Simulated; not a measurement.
# Ru3B2Ce, a composed functional: a self-consistent calculation at fixed positions

Program: an electronic-structure code (development build), plane waves with its own PAW datasets. The cell is strained, with displaced atoms. It was generated, and needn't be a real material.

## Input

Lengths are in Å, energies in eV and positions fractional. Keys for the starting density, mixing and convergence are left out.

```yaml
crystal:
  lattice:
    - [5.4981969, 0.00320513, 0.03531038]
    - [-2.74632273, 4.78728229, -0.05179411]
    - [0.01910862, -0.02133272, 2.9549067]
  atoms:
    - { symbol: Ru, position: [0.50065189, 0.99888015, 0.49223334] }
    - { symbol: Ru, position: [0.5040958, 0.50090493, 0.50085794] }
    - { symbol: Ru, position: [0.00429677, 0.50218534, 0.49478586] }
    - { symbol: B, position: [0.33358441, 0.67042701, 0.00142328] }
    - { symbol: B, position: [0.6667803, 0.33218701, 0.99576404] }
    - { symbol: Ce, position: [0.99875164, 0.99642254, 0.00523983] }
kpoints:
  mp_grid: { grid: [4, 4, 6], shift: [0.0, 0.5, 0.5] }
magnetization:
  spin_polarized: false
scf:
  occupations: { method: gaussian, width: 0.2712 }
  lower_state_search: "off"
hamiltonian:
  pseudopotentials: { kind: paw }
  xc: { exchange: slater, correlation: pbe }
basis:
  ecutwfc: 420
```

## Result

- Free energy: -23755.7276 eV per cell, -3959.2879 eV per atom (its zero depends on the PAW datasets)
- Energy extrapolated to zero smearing: -23755.6349 eV per cell
- Valence electrons: 66
- k-points at the start of the run: 48
- Spin: not polarised

Electrons near each atom are the smooth valence density's integral over a sphere (radii in Å: Ru 1.40, B 1.15, Ce 1.40). The spheres may overlap, only waves up to 11 Å⁻¹ are summed, and the values aren't ionic charges.

| Atom | Electrons |
|---|---|
| Ru 1 | 15.58 |
| Ru 2 | 15.55 |
| Ru 3 | 15.57 |
| B 4 | 3.23 |
| B 5 | 3.21 |
| Ce 6 | 9.50 |

Long-wave Fourier components of the smooth valence density, as its integral over the cell times exp(-iG·r), in electrons:

| h k l | d, Å | Re | Im |
|---|---|---|---|
| 0 1 0 | 4.788 | -7.09 | 0.55 |
| 1 0 0 | 4.771 | -7.14 | 0.10 |
| 1 -1 0 | 4.765 | -7.19 | -0.08 |
| 0 0 1 | 2.954 | -21.3 | -0.85 |
| 1 1 0 | 2.762 | -2.83 | 0.16 |
| 1 -2 0 | 2.759 | -2.83 | 0.19 |
| 2 -1 0 | 2.749 | -2.82 | 0.63 |
| 1 -1 1 | 2.532 | 10.2 | 0.51 |
| 0 1 -1 | 2.531 | 10.2 | 0.15 |
| 1 0 1 | 2.516 | 10.1 | -0.03 |
| 1 0 -1 | 2.507 | 10.1 | 0.03 |
| 0 1 1 | 2.498 | 10.1 | -0.41 |
| 1 -1 -1 | 2.491 | 9.88 | -0.66 |
| 0 2 0 | 2.394 | 24.2 | -0.04 |

This state isn't known to be the ground state.
